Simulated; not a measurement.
# Yb2Ni2Al4, PBE: a self-consistent calculation at fixed positions

Program: an electronic-structure code (development build), plane waves with its own PAW datasets. The cell matches entry 8104529 of the Crystallography Open Database, at 0.970 times its volume per atom.

## Input

Lengths are in Å, energies in eV and positions fractional. Keys for the starting density, mixing and convergence are left out.

```yaml
crystal:
  lattice:
    - [1.99970764, 4.89458662, 0.0]
    - [1.99970764, -4.89458662, 0.0]
    - [0.0, 0.0, -6.75511358]
  atoms:
    - { symbol: Yb, position: [0.4359, 0.5641, 0.75], spin: 1.0 }
    - { symbol: Yb, position: [0.5641, 0.4359, 0.25], spin: 1.0 }
    - { symbol: Ni, position: [0.7144, 0.2856, 0.75], spin: 2.0 }
    - { symbol: Ni, position: [0.2856, 0.7144, 0.25], spin: 2.0 }
    - { symbol: Al, position: [0.151, 0.849, 0.946], spin: 0.0 }
    - { symbol: Al, position: [0.849, 0.151, 0.446], spin: 0.0 }
    - { symbol: Al, position: [0.849, 0.151, 0.054], spin: 0.0 }
    - { symbol: Al, position: [0.151, 0.849, 0.554], spin: 0.0 }
kpoints:
  mp_grid: { grid: [5, 5, 3], shift: [0.5, 0.5, 0.5] }
magnetization:
  spin_polarized: true
scf:
  occupations: { method: cold, width: 0.2203 }
hamiltonian:
  pseudopotentials: { kind: paw }
  xc: pbe
basis:
  ecutwfc: 420
```

## Result

- Free energy: -41423.3757 eV per cell, -5177.9220 eV per atom (its zero depends on the PAW datasets)
- Energy extrapolated to zero smearing: -41423.4736 eV per cell
- Valence electrons: 96
- k-points at the start of the run: 18
- Spin: collinear
- Total spin moment of the cell: about 0.9 μB

Electrons near each atom are the smooth valence density's integral over a sphere (radii in Å: Yb 1.40, Ni 1.38, Al 1.40). The spheres may overlap, only waves up to 11 Å⁻¹ are summed, and the values aren't ionic charges. The spin moments are the program's own, from other spheres that don't overlap.

| Atom | Electrons | Spin moment, μB |
|---|---|---|
| Yb 1 | 22.16 | 0.41 |
| Yb 2 | 22.16 | 0.41 |
| Ni 3 | 17.96 | 0.02 |
| Ni 4 | 17.96 | 0.02 |
| Al 5 | 2.33 | 0.00 |
| Al 6 | 2.33 | 0.00 |
| Al 7 | 2.33 | 0.00 |
| Al 8 | 2.33 | 0.00 |

Long-wave Fourier components of the smooth valence density, as its integral over the cell times exp(-iG·r), in electrons:

| h k l | d, Å | Re | Im |
|---|---|---|---|
| 1 -1 0 | 4.895 | -3.07 | 0.00 |
| 1 -1 1 | 3.963 | -12.5 | 0.00 |
| 1 -1 -1 | 3.963 | 12.5 | 0.00 |
| 0 1 0 | 3.702 | -37.9 | 0.00 |
| 1 0 0 | 3.702 | -37.9 | 0.00 |
| 0 0 2 | 3.378 | -61.4 | 0.00 |
| 0 1 1 | 3.247 | 13.4 | 0.00 |
| 0 1 -1 | 3.247 | -13.4 | 0.00 |
| 1 0 1 | 3.247 | -13.4 | 0.00 |
| 1 0 -1 | 3.247 | 13.4 | 0.00 |
| 1 -1 2 | 2.780 | 1.61 | 0.00 |
| 1 -1 -2 | 2.780 | 1.61 | 0.00 |
| 1 -2 0 | 2.528 | 4.36 | 0.00 |
| 2 -1 0 | 2.528 | 4.36 | 0.00 |

This state isn't known to be the ground state.
